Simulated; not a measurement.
# BrH3Ba2, r2SCAN: a self-consistent calculation at fixed positions

Program: an electronic-structure code (development build), plane waves with its own PAW datasets. The cell is a slab in vacuum. It was generated, and needn't be a real material.

## Input

Lengths are in Å, energies in eV and positions fractional. Keys for the starting density, mixing and convergence are left out.

```yaml
crystal:
  lattice:
    - [4.609701, 0.0, 0.0]
    - [0.063907, 7.736713, 0.0]
    - [0.0, 0.0, 17.04808411]
  atoms:
    - { symbol: Br, position: [0.410589, 0.504337, 0.57794604] }
    - { symbol: H, position: [0.406984, 0.155306, 0.42205396] }
    - { symbol: H, position: [0.900768, 0.854619, 0.49954268] }
    - { symbol: H, position: [0.407401, 0.014039, 0.57333155] }
    - { symbol: Ba, position: [0.387403, 0.807343, 0.42282147] }
    - { symbol: Ba, position: [0.92011, 0.200334, 0.49420973] }
kpoints:
  mp_grid: { grid: [4, 3, 1], shift: [0.5, 0.5, 0.0] }
magnetization:
  spin_polarized: false
scf:
  occupations: { method: fermi_dirac }
hamiltonian:
  pseudopotentials: { kind: paw }
  xc: r2scan
basis:
  ecutwfc: 500
```

## Result

- Free energy: -14772.5927 eV per cell, -2462.0988 eV per atom (its zero depends on the PAW datasets)
- Energy extrapolated to zero smearing: -14772.5900 eV per cell
- Valence electrons: 30
- k-points at the start of the run: 6
- Spin: not polarised

Electrons near each atom are the smooth valence density's integral over a sphere (radii in Å: Br 1.40, H 0.66, Ba 1.40). The spheres may overlap, only waves up to 11 Å⁻¹ are summed, and the values aren't ionic charges.

| Atom | Electrons |
|---|---|
| Br 1 | 6.03 |
| H 2 | 0.63 |
| H 3 | 0.60 |
| H 4 | 0.55 |
| Ba 5 | 7.31 |
| Ba 6 | 7.30 |

Long-wave Fourier components of the smooth valence density, as the integral over the cell of the density times exp(-iG·r), in electrons:

| h k l | d, Å | Re | Im |
|---|---|---|---|
| 0 0 1 | 17.048 | -26.9 | -1.21 |
| 0 0 2 | 8.524 | 19.1 | 1.98 |
| 0 1 0 | 7.737 | 1.48 | -0.19 |
| 0 1 1 | 7.045 | 0.80 | -3.29 |
| 0 1 -1 | 7.045 | -4.08 | 4.97 |
| 0 1 2 | 5.729 | -1.92 | 4.23 |
| 0 1 -2 | 5.729 | 5.93 | -9.11 |
| 0 0 3 | 5.683 | -9.84 | -2.15 |
| 1 0 0 | 4.609 | -4.60 | -4.29 |
| 0 1 3 | 4.580 | 1.67 | -2.74 |
| 0 1 -3 | 4.580 | -6.32 | 11.1 |
| 1 0 1 | 4.450 | 2.81 | 3.31 |
| 1 0 -1 | 4.450 | 3.75 | 3.30 |
| 0 0 4 | 4.262 | 2.21 | 1.80 |

This state isn't known to be the ground state.
